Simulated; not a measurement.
# SbBiCd3Cl8S2, a composed functional: a self-consistent calculation at fixed positions

Program: an electronic-structure code (development build), plane waves with its own PAW datasets. The cell is a crystal's, with a point defect. It was generated, and needn't be a real material.

## Input

Lengths are in Å, energies in eV and positions fractional. Keys for the starting density, mixing and convergence are left out.

```yaml
crystal:
  lattice:
    - [-0.106907, 6.997428, 0.126288]
    - [6.552167, -3.59238, -0.224177]
    - [4.377513, -0.201705, -7.907504]
  atoms:
    - { symbol: Sb, position: [0.127082, 0.220596, 0.569606] }
    - { symbol: Bi, position: [0.90015, 0.786136, 0.401416] }
    - { symbol: Cd, position: [0.480857, 0.512706, 0.987303] }
    - { symbol: Cd, position: [0.955494, 0.472083, 0.006943] }
    - { symbol: Cd, position: [0.540736, 0.04619, 0.980256] }
    - { symbol: Cl, position: [0.764643, 0.989772, 0.496592] }
    - { symbol: Cl, position: [0.238879, 0.036439, 0.507169] }
    - { symbol: Cl, position: [0.492042, 0.401401, 0.671235] }
    - { symbol: Cl, position: [0.07225, 0.609827, 0.248012] }
    - { symbol: Cl, position: [0.525616, 0.595149, 0.303721] }
    - { symbol: Cl, position: [0.912243, 0.393108, 0.687287] }
    - { symbol: Cl, position: [0.968375, 0.91985, 0.849545] }
    - { symbol: Cl, position: [0.043361, 0.078912, 0.14791] }
    - { symbol: S, position: [0.609964, 0.242749, 0.142404] }
    - { symbol: S, position: [0.361008, 0.778579, 0.862249] }
kpoints:
  mp_grid: { grid: [3, 3, 3], shift: [0.0, 0.0, 0.5] }
magnetization:
  spin_polarized: false
scf:
  occupations: { method: fermi_dirac }
  lower_state_search: "off"
hamiltonian:
  pseudopotentials: { kind: paw }
  xc: { exchange: { slater: 0.48, rpw86: 0.52 }, correlation: pbe }
total_charge: 1
basis:
  ecutwfc: 420
```

## Result

- Free energy: -53497.8665 eV per cell, -3566.5244 eV per atom (its zero depends on the PAW datasets)
- Energy extrapolated to zero smearing: -53497.7853 eV per cell
- Valence electrons: 157
- k-points at the start of the run: 14
- Spin: not polarised

Electrons near each atom are the smooth valence density's integral over a sphere (radii in Å: Sb 1.40, Bi 1.40, Cd 1.40, Cl 1.28, S 1.32). The spheres may overlap, only waves up to 11 Å⁻¹ are summed, and the values aren't ionic charges.

| Atom | Electrons |
|---|---|
| Sb 1 | 13.21 |
| Bi 2 | 12.96 |
| Cd 3 | 18.74 |
| Cd 4 | 18.95 |
| Cd 5 | 18.66 |
| Cl 6 | 6.19 |
| Cl 7 | 6.37 |
| Cl 8 | 6.16 |
| Cl 9 | 6.12 |
| Cl 10 | 6.17 |
| Cl 11 | 6.11 |
| Cl 12 | 6.25 |
| Cl 13 | 6.46 |
| S 14 | 5.52 |
| S 15 | 5.30 |

Long-wave Fourier components of the smooth valence density, as its integral over the cell times exp(-iG·r), in electrons:

| h k l | d, Å | Re | Im |
|---|---|---|---|
| 0 0 1 | 7.793 | 26.7 | 0.20 |
| 0 1 1 | 6.307 | -7.77 | 0.01 |
| 1 -1 0 | 5.955 | 6.65 | -2.77 |
| 1 0 0 | 5.911 | 4.93 | 5.55 |
| 0 1 0 | 5.607 | -9.03 | -8.04 |
| 1 -1 -1 | 5.607 | -30.3 | 2.30 |
| 1 0 1 | 5.360 | -21.6 | 1.42 |
| 0 1 2 | 4.410 | -31.9 | -4.70 |
| 1 0 -1 | 4.250 | -31.8 | 12.0 |
| 1 -1 1 | 4.170 | -38.2 | -1.16 |
| 0 0 2 | 3.897 | 46.3 | 1.46 |
| 1 -1 -2 | 3.825 | -8.78 | 1.55 |
| 0 1 -1 | 3.742 | -29.5 | -3.75 |
| 1 -2 -1 | 3.730 | 4.75 | -8.20 |

This state isn't known to be the ground state.
